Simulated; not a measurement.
# RuCl5, revPBE0: a self-consistent calculation at fixed positions

Program: an electronic-structure code (development build), plane waves with its own PAW datasets. The system is an isolated atom, molecule or cluster in a periodic box.

## Input

Lengths are in Å, energies in eV and positions fractional. Keys for the starting density, mixing and convergence are left out.

```yaml
crystal:
  lattice:
    - [11.50206, 0.0, 0.0]
    - [0.0, 11.286684, 0.0]
    - [0.0, 0.0, 11.22636]
  atoms:
    - { symbol: Ru, position: [0.465329792, 0.492373981, 0.485139423], spin: 2 }
    - { symbol: Cl, position: [0.650336944, 0.528789068, 0.416425991] }
    - { symbol: Cl, position: [0.349663056, 0.373329776, 0.414740654] }
    - { symbol: Cl, position: [0.404036647, 0.612489315, 0.641749837] }
    - { symbol: Cl, position: [0.397743605, 0.643664567, 0.358250163] }
    - { symbol: Cl, position: [0.532113714, 0.356335433, 0.624611856] }
kpoints:
  mp_grid: { grid: [1, 1, 1], shift: [0, 0, 0] }
magnetization:
  spin_polarized: true
scf:
  occupations: { method: fermi_dirac }
hamiltonian:
  pseudopotentials: { kind: paw }
  xc: revpbe0
basis:
  ecutwfc: 420
```

## Result

- Free energy: -11297.2742 eV per cell, -1882.8790 eV per atom (its zero depends on the PAW datasets)
- Energy extrapolated to zero smearing: -11297.2742 eV per cell
- Valence electrons: 51
- k-points at the start of the run: 1
- Spin: collinear
- Total spin moment of the cell: about 3.0 μB

Electrons near each atom are the smooth valence density's integral over a sphere (radii in Å: Ru 1.40, Cl 1.28). The spheres may overlap, only waves up to 11 Å⁻¹ are summed, and the values aren't ionic charges. The spin moments are the program's own, from other spheres that don't overlap.

| Atom | Electrons | Spin moment, μB |
|---|---|---|
| Ru 1 | 15.15 | 1.64 |
| Cl 2 | 6.17 | 0.17 |
| Cl 3 | 6.37 | 0.16 |
| Cl 4 | 6.12 | 0.01 |
| Cl 5 | 6.16 | 0.12 |
| Cl 6 | 6.16 | 0.14 |

Long-wave Fourier components of the smooth valence density, as its integral over the cell times exp(-iG·r), in electrons:

| h k l | d, Å | Re | Im |
|---|---|---|---|
| 1 0 0 | 11.502 | -40.1 | -9.66 |
| 0 1 0 | 11.287 | -39.7 | 0.14 |
| 0 0 1 | 11.226 | -39.7 | -3.41 |
| 1 1 0 | 8.056 | 33.1 | 6.08 |
| 1 -1 0 | 8.056 | 29.8 | 5.83 |
| 1 0 1 | 8.034 | 30.1 | 7.38 |
| 1 0 -1 | 8.034 | 32.8 | 6.23 |
| 0 1 1 | 7.960 | 34.4 | 4.57 |
| 0 1 -1 | 7.960 | 29.4 | -1.91 |
| 1 1 1 | 6.545 | -28.4 | -4.07 |
| 1 1 -1 | 6.545 | -22.6 | -6.66 |
| 1 -1 1 | 6.545 | -22.8 | -6.55 |
| 1 -1 -1 | 6.545 | -28.1 | 0.28 |
| 2 0 0 | 5.751 | 17.6 | 14.3 |

This state isn't known to be the ground state.
